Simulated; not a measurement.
# Pd3F9, r2SCAN: a self-consistent calculation at fixed positions

Program: an electronic-structure code (development build), plane waves with its own PAW datasets. The cell matches entry 1010418 of the Crystallography Open Database, at 0.990 times its volume per atom.

## Input

Lengths are in Å, energies in eV and positions fractional. Keys for the starting density, mixing and convergence are left out.

```yaml
crystal:
  lattice:
    - [5.03302838, 0.0, 0.0]
    - [-2.51651419, 4.35873214, 0.0]
    - [0.0, 0.0, 7.05620613]
  atoms:
    - { symbol: Pd, position: [0.0, 0.0, 0.0] }
    - { symbol: Pd, position: [0.3333, 0.6667, 0.667] }
    - { symbol: Pd, position: [0.6667, 0.3333, 0.333] }
    - { symbol: F, position: [0.667, 0.667, 0.5] }
    - { symbol: F, position: [0.333, 0.0, 0.5] }
    - { symbol: F, position: [0.0, 0.333, 0.5] }
    - { symbol: F, position: [0.167, 0.833, 0.167] }
    - { symbol: F, position: [0.167, 0.334, 0.167] }
    - { symbol: F, position: [0.666, 0.833, 0.167] }
    - { symbol: F, position: [0.833, 0.167, 0.833] }
    - { symbol: F, position: [0.334, 0.167, 0.833] }
    - { symbol: F, position: [0.833, 0.666, 0.833] }
kpoints:
  mp_grid: { grid: [4, 4, 3], shift: [0.0, 0.0, 0.5] }
magnetization:
  spin_polarized: false
scf:
  occupations: { method: gaussian, width: 0.1286 }
  lower_state_search: "off"
hamiltonian:
  pseudopotentials: { kind: paw }
  xc: r2scan
basis:
  ecutwfc: 500
```

## Result

- Free energy: -28231.9569 eV per cell, -2352.6631 eV per atom (its zero depends on the PAW datasets)
- Energy extrapolated to zero smearing: -28231.9169 eV per cell
- Valence electrons: 117
- k-points at the start of the run: 17
- Spin: not polarised

Electrons near each atom are the smooth valence density's integral over a sphere (radii in Å: Pd 1.40, F 0.96). The spheres may overlap, only waves up to 11 Å⁻¹ are summed, and the values aren't ionic charges.

| Atom | Electrons |
|---|---|
| Pd 1 | 18.54 |
| Pd 2 | 16.80 |
| Pd 3 | 16.80 |
| F 4 | 6.64 |
| F 5 | 6.64 |
| F 6 | 6.64 |
| F 7 | 6.70 |
| F 8 | 6.70 |
| F 9 | 6.70 |
| F 10 | 6.70 |
| F 11 | 6.70 |
| F 12 | 6.70 |

Long-wave Fourier components of the smooth valence density, as the integral over the cell of the density times exp(-iG·r), in electrons:

| h k l | d, Å | Re | Im |
|---|---|---|---|
| 0 0 1 | 7.056 | -0.04 | 0.00 |
| 0 1 0 | 4.359 | 6.13 | 0.00 |
| 1 0 0 | 4.359 | 6.13 | 0.00 |
| 1 -1 0 | 4.359 | 6.11 | 0.00 |
| 0 1 1 | 3.708 | 11.8 | 0.00 |
| 0 1 -1 | 3.708 | 32.9 | 0.00 |
| 1 0 1 | 3.708 | 32.9 | 0.00 |
| 1 0 -1 | 3.708 | 11.8 | 0.00 |
| 1 -1 1 | 3.708 | 11.8 | 0.00 |
| 1 -1 -1 | 3.708 | 32.9 | 0.00 |
| 0 0 2 | 3.528 | -0.33 | 0.00 |
| 0 1 2 | 2.742 | 37.0 | 0.00 |
| 0 1 -2 | 2.742 | -10.6 | 0.00 |
| 1 0 2 | 2.742 | -10.6 | 0.00 |

This state isn't known to be the ground state.
